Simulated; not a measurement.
# Rh2Si2Lu, a composed functional: a self-consistent calculation at fixed positions

Program: an electronic-structure code (development build), plane waves with its own PAW datasets. The cell is a known structure type with other elements put in, then strained and with its atoms displaced. It was generated, and needn't be a real material.

## Input

Lengths are in Å, energies in eV and positions fractional. Keys for the starting density, mixing and convergence are left out.

```yaml
crystal:
  lattice:
    - [0.01704, 4.136839, 0.010826]
    - [4.130077, 0.01704, 0.017121]
    - [2.052937, 2.063901, -4.950682]
  atoms:
    - { symbol: Rh, position: [0.742084, 0.213275, 0.509287] }
    - { symbol: Rh, position: [0.274698, 0.714047, 0.45089] }
    - { symbol: Si, position: [0.372777, 0.396013, 0.254629] }
    - { symbol: Si, position: [0.621266, 0.556234, 0.754571] }
    - { symbol: Lu, position: [0.968133, 0.002897, 0.000457] }
kpoints:
  mp_grid: { grid: [5, 5, 4], shift: [0.5, 0.0, 0.5] }
magnetization:
  spin_polarized: false
scf:
  occupations: { method: fermi_dirac }
  lower_state_search: "off"
hamiltonian:
  pseudopotentials: { kind: paw }
  xc:
    exchange: { pbe: { weight: 1.0, kappa: 0.864, mu: 0.1333 } }
    correlation: lyp
basis:
  ecutwfc: 420
```

## Result

- Free energy: -28519.7280 eV per cell, -5703.9456 eV per atom (its zero depends on the PAW datasets)
- Energy extrapolated to zero smearing: -28519.6883 eV per cell
- Valence electrons: 67
- k-points at the start of the run: 50
- Spin: not polarised

Electrons near each atom are the smooth valence density's integral over a sphere (radii in Å: Rh 1.40, Si 1.40, Lu 1.40). The spheres may overlap, only waves up to 11 Å⁻¹ are summed, and the values aren't ionic charges.

| Atom | Electrons |
|---|---|
| Rh 1 | 16.54 |
| Rh 2 | 16.70 |
| Si 3 | 4.48 |
| Si 4 | 3.71 |
| Lu 5 | 22.81 |

Long-wave Fourier components of the smooth valence density, as its integral over the cell times exp(-iG·r), in electrons:

| h k l | d, Å | Re | Im |
|---|---|---|---|
| 0 0 1 | 4.965 | -6.50 | -3.57 |
| 1 0 0 | 3.826 | 13.7 | 3.96 |
| 0 1 0 | 3.824 | 16.2 | -0.84 |
| 1 0 1 | 3.812 | 14.3 | 3.70 |
| 0 1 1 | 3.802 | 21.9 | 0.96 |
| 1 1 1 | 2.935 | -1.50 | -3.00 |
| 1 -1 0 | 2.911 | -1.69 | 9.24 |
| 0 1 -1 | 2.593 | 12.8 | -0.52 |
| 1 0 -1 | 2.591 | 21.4 | 2.27 |
| 1 0 2 | 2.578 | 20.9 | 3.92 |
| 0 1 2 | 2.572 | 10.7 | -3.40 |
| 1 1 0 | 2.537 | 33.3 | 6.03 |
| 1 1 2 | 2.516 | 30.5 | 9.87 |
| 1 -1 1 | 2.513 | 32.9 | 0.38 |

This state isn't known to be the ground state.
